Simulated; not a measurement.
# Pt15ONa8, a composed functional: a self-consistent calculation at fixed positions

Program: an electronic-structure code (development build), plane waves with its own PAW datasets. The cell is a crystal's, with a point defect. It was generated, and needn't be a real material.

## Input

Lengths are in Å, energies in eV and positions fractional. Keys for the starting density, mixing and convergence are left out.

```yaml
crystal:
  lattice:
    - [-3.537654, -0.012453, 3.709621]
    - [3.723175, -7.679465, 3.920049]
    - [3.980154, 7.911537, 4.127215]
  atoms:
    - { symbol: Pt, position: [0.912892, 0.265254, 0.744784] }
    - { symbol: Pt, position: [0.994815, 0.754639, 0.249212] }
    - { symbol: Pt, position: [0.470991, 0.256247, 0.22631] }
    - { symbol: Pt, position: [0.564156, 0.727063, 0.733182] }
    - { symbol: Pt, position: [0.192571, 0.232266, 0.010195] }
    - { symbol: O, position: [0.221593, 0.762829, 0.512031] }
    - { symbol: Pt, position: [0.742964, 0.266297, 0.504538] }
    - { symbol: Pt, position: [0.804642, 0.76337, 0.983071] }
    - { symbol: Pt, position: [0.244196, 0.216927, 0.49612] }
    - { symbol: Pt, position: [0.197044, 0.792111, 0.010393] }
    - { symbol: Pt, position: [0.784367, 0.212204, 0.015059] }
    - { symbol: Pt, position: [0.737195, 0.737576, 0.451527] }
    - { symbol: Pt, position: [0.97031, 0.999123, 0.485107] }
    - { symbol: Pt, position: [0.055079, 0.466068, 0.002737] }
    - { symbol: Pt, position: [0.492272, 0.992636, 0.001392] }
    - { symbol: Pt, position: [0.531293, 0.491659, 0.488545] }
    - { symbol: Na, position: [0.055976, 0.082613, 0.201149] }
    - { symbol: Na, position: [0.989726, 0.550011, 0.651224] }
    - { symbol: Na, position: [0.494078, 0.116664, 0.703058] }
    - { symbol: Na, position: [0.499637, 0.570509, 0.189522] }
    - { symbol: Na, position: [0.881224, 0.460644, 0.315864] }
    - { symbol: Na, position: [0.041824, 0.943362, 0.816987] }
    - { symbol: Na, position: [0.469754, 0.441417, 0.800445] }
    - { symbol: Na, position: [0.4959, 0.933494, 0.314849] }
kpoints:
  mp_grid: { grid: [4, 2, 2], shift: [0.0, 0.5, 0.0] }
magnetization:
  spin_polarized: false
scf:
  occupations: { method: gaussian, width: 0.2352 }
  lower_state_search: "off"
hamiltonian:
  pseudopotentials: { kind: paw }
  xc: { exchange: r2scan, correlation: pbesol }
basis:
  ecutwfc: 500
```

## Result

- Free energy: -200742.1771 eV per cell, -8364.2574 eV per atom (its zero depends on the PAW datasets)
- Energy extrapolated to zero smearing: -200742.0014 eV per cell
- Valence electrons: 348
- k-points at the start of the run: 8
- Spin: not polarised

Electrons near each atom are the smooth valence density's integral over a sphere (radii in Å: Pt 1.40, O 0.95, Na 1.40). The spheres may overlap, only waves up to 11 Å⁻¹ are summed, and the values aren't ionic charges.

| Atom | Electrons |
|---|---|
| Pt 1 | 17.03 |
| Pt 2 | 17.06 |
| Pt 3 | 17.08 |
| Pt 4 | 16.86 |
| Pt 5 | 17.77 |
| O 6 | 5.35 |
| Pt 7 | 17.23 |
| Pt 8 | 17.58 |
| Pt 9 | 17.09 |
| Pt 10 | 17.68 |
| Pt 11 | 17.60 |
| Pt 12 | 17.02 |
| Pt 13 | 17.00 |
| Pt 14 | 17.11 |
| Pt 15 | 17.18 |
| Pt 16 | 17.11 |
| Na 17 | 8.53 |
| Na 18 | 8.40 |
| Na 19 | 8.42 |
| Na 20 | 8.34 |
| Na 21 | 8.66 |
| Na 22 | 8.38 |
| Na 23 | 8.37 |
| Na 24 | 8.37 |

Long-wave Fourier components of the smooth valence density, as its integral over the cell times exp(-iG·r), in electrons:

| h k l | d, Å | Re | Im |
|---|---|---|---|
| 0 0 1 | 9.237 | 9.61 | -10.5 |
| 0 1 0 | 8.877 | 6.26 | -16.8 |
| 0 1 -1 | 7.790 | 8.59 | 10.2 |
| 0 1 1 | 5.561 | 18.7 | 0.52 |
| 1 0 0 | 5.121 | 13.8 | 20.7 |
| 0 1 -2 | 4.783 | 30.4 | -16.7 |
| 0 2 -1 | 4.632 | -10.1 | 10.3 |
| 0 0 2 | 4.619 | 60.5 | -0.11 |
| 1 0 1 | 4.545 | 6.86 | -25.4 |
| 1 1 0 | 4.514 | -3.71 | -9.68 |
| 0 2 0 | 4.439 | -60.1 | -0.07 |
| 1 0 -1 | 4.415 | 21.9 | -23.1 |
| 1 -1 0 | 4.361 | 18.0 | -15.7 |
| 1 1 -1 | 4.291 | -49.7 | 4.55 |

This state isn't known to be the ground state.
